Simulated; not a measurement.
# SnSe4Cu2Hg, PBE with spin-orbit coupling: a self-consistent calculation at fixed positions

Program: an electronic-structure code (development build), plane waves with its own PAW datasets. The cell is strained, with displaced atoms. It was generated, and needn't be a real material.

## Input

Lengths are in Å, energies in eV and positions fractional. Keys for the starting density, mixing and convergence are left out.

```yaml
crystal:
  lattice:
    - [-0.040321, 6.003529, 0.003047]
    - [5.867999, -0.040321, 0.00967]
    - [2.904368, 2.978619, -5.831479]
  atoms:
    - { symbol: Sn, position: [0.521516, 0.47776, 0.990476] }
    - { symbol: Se, position: [0.389936, 0.396589, 0.713381] }
    - { symbol: Se, position: [0.596452, 0.101491, 0.274161] }
    - { symbol: Se, position: [0.883451, 0.869133, 0.729009] }
    - { symbol: Se, position: [0.105409, 0.584475, 0.305665] }
    - { symbol: Cu, position: [0.761232, 0.276787, 0.482315] }
    - { symbol: Cu, position: [0.250139, 0.743174, 0.492323] }
    - { symbol: Hg, position: [0.008795, 0.992347, 0.999557] }
kpoints:
  mp_grid: { grid: [4, 4, 3], shift: [0.5, 0.5, 0.0] }
magnetization:
  noncollinear: true
  spin_orbit: true
scf:
  occupations: { method: methfessel_paxton, width: 0.0976 }
hamiltonian:
  pseudopotentials: { kind: paw_fr }
  xc: pbe
total_charge: 1
basis:
  ecutwfc: 420
```

## Result

- Free energy: -55018.2159 eV per cell, -6877.2770 eV per atom (its zero depends on the PAW datasets)
- Energy extrapolated to zero smearing: -55018.2148 eV per cell
- Valence electrons: 135
- k-points at the start of the run: 24
- Spin: spinor wavefunctions, with every site's spin moment under 0.01 μB

Electrons near each atom are the smooth valence density's integral over a sphere (radii in Å: Sn 1.40, Se 1.40, Cu 1.40, Hg 1.40). The spheres may overlap, only waves up to 11 Å⁻¹ are summed, and the values aren't ionic charges.

| Atom | Electrons |
|---|---|
| Sn 1 | 12.16 |
| Se 2 | 15.00 |
| Se 3 | 15.00 |
| Se 4 | 14.98 |
| Se 5 | 15.01 |
| Cu 6 | 18.47 |
| Cu 7 | 18.58 |
| Hg 8 | 18.50 |

Long-wave Fourier components of the smooth valence density, as its integral over the cell times exp(-iG·r), in electrons:

| h k l | d, Å | Re | Im |
|---|---|---|---|
| 0 0 1 | 5.838 | -18.0 | -1.52 |
| 1 0 0 | 5.341 | 6.10 | 0.34 |
| 1 0 1 | 5.337 | 3.79 | 3.30 |
| 0 1 0 | 5.250 | -0.32 | 0.03 |
| 0 1 1 | 5.236 | 8.58 | -3.05 |
| 1 -1 0 | 4.225 | -7.47 | -4.58 |
| 1 1 1 | 4.168 | -7.17 | 2.30 |
| 1 -1 1 | 3.425 | 55.9 | 45.1 |
| 1 -1 -1 | 3.420 | 52.6 | -51.9 |
| 1 1 0 | 3.397 | 47.5 | 41.9 |
| 1 1 2 | 3.387 | 54.9 | -42.4 |
| 1 0 -1 | 3.267 | 2.72 | 2.53 |
| 1 0 2 | 3.264 | 6.98 | 2.40 |
| 0 1 -1 | 3.248 | 14.7 | -0.17 |

This state isn't known to be the ground state.
